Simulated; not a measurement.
# MgN2Be2Si2Lu, r2SCAN: a self-consistent calculation at fixed positions

Program: an electronic-structure code (development build), plane waves with its own PAW datasets. The cell is a stack of two films. It was generated, and needn't be a real material.

## Input

Lengths are in Å, energies in eV and positions fractional. Keys for the starting density, mixing and convergence are left out.

```yaml
crystal:
  lattice:
    - [3.487132, -0.007595, -0.006021]
    - [0.755456, 5.010074, 0.008016]
    - [-0.011423, 0.012202, 6.521808]
  atoms:
    - { symbol: Mg, position: [0.679717, 0.745024, 0.191811] }
    - { symbol: "N", position: [0.044452, 0.022829, 0.205111] }
    - { symbol: "N", position: [0.322635, 0.44888, 0.166139] }
    - { symbol: Be, position: [0.913504, 0.304382, 0.079013] }
    - { symbol: Be, position: [0.460385, 0.166126, 0.293399] }
    - { symbol: Si, position: [0.05031, 0.813064, 0.841068] }
    - { symbol: Si, position: [0.053574, 0.804457, 0.517095] }
    - { symbol: Lu, position: [0.570929, 0.309175, 0.673308] }
kpoints:
  mp_grid: { grid: [5, 4, 3], shift: [0.5, 0.5, 0.5] }
magnetization:
  spin_polarized: false
scf:
  occupations: { method: fermi_dirac, width: 0.0218 }
  lower_state_search: "off"
hamiltonian:
  pseudopotentials: { kind: paw }
  xc: r2scan
basis:
  ecutwfc: 500
```

## Result

- Free energy: -18902.6232 eV per cell, -2362.8279 eV per atom (its zero depends on the PAW datasets)
- Energy extrapolated to zero smearing: -18902.6215 eV per cell
- Valence electrons: 57
- k-points at the start of the run: 30
- Spin: not polarised

Electrons near each atom are the smooth valence density's integral over a sphere (radii in Å: Mg 1.40, N 1.02, Be 1.31, Si 1.40, Lu 1.40). The spheres may overlap, only waves up to 11 Å⁻¹ are summed, and the values aren't ionic charges.

| Atom | Electrons |
|---|---|
| Mg 1 | 9.49 |
| N 2 | 4.92 |
| N 3 | 4.87 |
| Be 4 | 2.72 |
| Be 5 | 2.79 |
| Si 6 | 3.33 |
| Si 7 | 3.43 |
| Lu 8 | 22.80 |

Long-wave Fourier components of the smooth valence density, as its integral over the cell times exp(-iG·r), in electrons:

| h k l | d, Å | Re | Im |
|---|---|---|---|
| 0 0 1 | 6.522 | -4.07 | 3.85 |
| 0 1 0 | 5.012 | -5.79 | -10.8 |
| 0 1 1 | 3.981 | 20.7 | 2.93 |
| 0 1 -1 | 3.967 | -17.3 | 15.2 |
| 1 0 0 | 3.449 | -15.1 | 9.47 |
| 0 0 2 | 3.261 | -20.2 | -24.2 |
| 1 1 0 | 3.059 | 11.1 | 12.4 |
| 1 0 -1 | 3.054 | 10.4 | 8.97 |
| 1 0 1 | 3.044 | 2.42 | -14.0 |
| 1 1 -1 | 2.771 | 5.14 | -19.7 |
| 1 1 1 | 2.768 | -18.4 | 7.95 |
| 0 1 2 | 2.738 | -7.27 | 11.1 |
| 0 1 -2 | 2.729 | 11.7 | -1.36 |
| 1 -1 0 | 2.664 | 10.1 | -12.6 |

This state isn't known to be the ground state.
